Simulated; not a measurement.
# Ag4Tb2Si4, r2SCAN +U: a self-consistent calculation at fixed positions

Program: an electronic-structure code (development build), plane waves with its own PAW datasets. The cell is a known structure type with other elements put in, at an estimated volume. It was generated, and needn't be a real material.

## Input

Lengths are in Å, energies in eV and positions fractional. Keys for the starting density, mixing and convergence are left out.

```yaml
crystal:
  lattice:
    - [4.10777353, 4.10777353, 0.0]
    - [-4.10777353, 4.10777353, 0.0]
    - [2.05388727, 2.05388727, -5.48688315]
  atoms:
    - { symbol: Ag, position: [0.0, 0.75, 0.5] }
    - { symbol: Ag, position: [0.5, 0.25, 0.5] }
    - { symbol: Ag, position: [0.0, 0.25, 0.5] }
    - { symbol: Ag, position: [0.5, 0.75, 0.5] }
    - { symbol: Tb, position: [0.0, 0.0, 0.0] }
    - { symbol: Tb, position: [0.5, 0.5, 0.0] }
    - { symbol: Si, position: [0.378, 0.0, 0.244] }
    - { symbol: Si, position: [0.878, 0.5, 0.244] }
    - { symbol: Si, position: [0.122, 0.5, 0.756] }
    - { symbol: Si, position: [0.622, 0.0, 0.756] }
kpoints:
  mp_grid: { grid: [4, 3, 4], shift: [0.0, 0.5, 0.0] }
magnetization:
  spin_polarized: true
scf:
  occupations: { method: fermi_dirac }
hamiltonian:
  pseudopotentials: { kind: paw }
  xc: r2scan
  hubbard:
    projectors: all-electron-ortho-atomic
    sites: [{ species: Tb, l: f, u_eff: 7.35 }]
basis:
  ecutwfc: 500
```

## Result

- Free energy: -52888.4408 eV per cell, -5288.8441 eV per atom (its zero depends on the PAW datasets)
- Energy extrapolated to zero smearing: -52888.3951 eV per cell
- Valence electrons: 130
- k-points at the start of the run: 14
- Spin: collinear
- Total spin moment of the cell: about 12.4 μB

Electrons near each atom are the smooth valence density's integral over a sphere (radii in Å: Ag 1.40, Tb 1.40, Si 1.40). The spheres may overlap, only waves up to 11 Å⁻¹ are summed, and the values aren't ionic charges. The spin moments are the program's own, from other spheres that don't overlap.

| Atom | Electrons | Spin moment, μB |
|---|---|---|
| Ag 1 | 18.42 | -0.01 |
| Ag 2 | 18.42 | -0.01 |
| Ag 3 | 18.42 | -0.01 |
| Ag 4 | 18.42 | -0.01 |
| Tb 5 | 16.59 | 6.16 |
| Tb 6 | 16.59 | 6.16 |
| Si 7 | 3.50 | -0.03 |
| Si 8 | 3.50 | -0.03 |
| Si 9 | 3.50 | -0.03 |
| Si 10 | 3.50 | -0.03 |

Long-wave Fourier components of the smooth valence density, as its integral over the cell times exp(-iG·r), in electrons:

| h k l | d, Å | Re | Im |
|---|---|---|---|
| 0 0 1 | 5.487 | -34.4 | 0.00 |
| 1 1 1 | 3.847 | 21.6 | 0.00 |
| 1 -1 0 | 3.847 | 21.6 | 0.00 |
| 1 -1 1 | 3.847 | 21.6 | 0.00 |
| 1 1 0 | 3.847 | 21.6 | 0.00 |
| 0 2 0 | 2.905 | -23.3 | 0.00 |
| 2 0 1 | 2.905 | -23.4 | 0.00 |
| 0 0 2 | 2.743 | 65.0 | 0.00 |
| 1 1 2 | 2.732 | 23.2 | 0.00 |
| 1 1 -1 | 2.732 | 23.2 | 0.00 |
| 1 -1 2 | 2.732 | 23.2 | 0.00 |
| 1 -1 -1 | 2.732 | 23.2 | 0.00 |
| 0 2 1 | 2.567 | 64.4 | 0.00 |
| 2 0 2 | 2.567 | 64.4 | 0.00 |

This state isn't known to be the ground state. An open f shell has many self-consistent states, and a run often ends in a higher one.
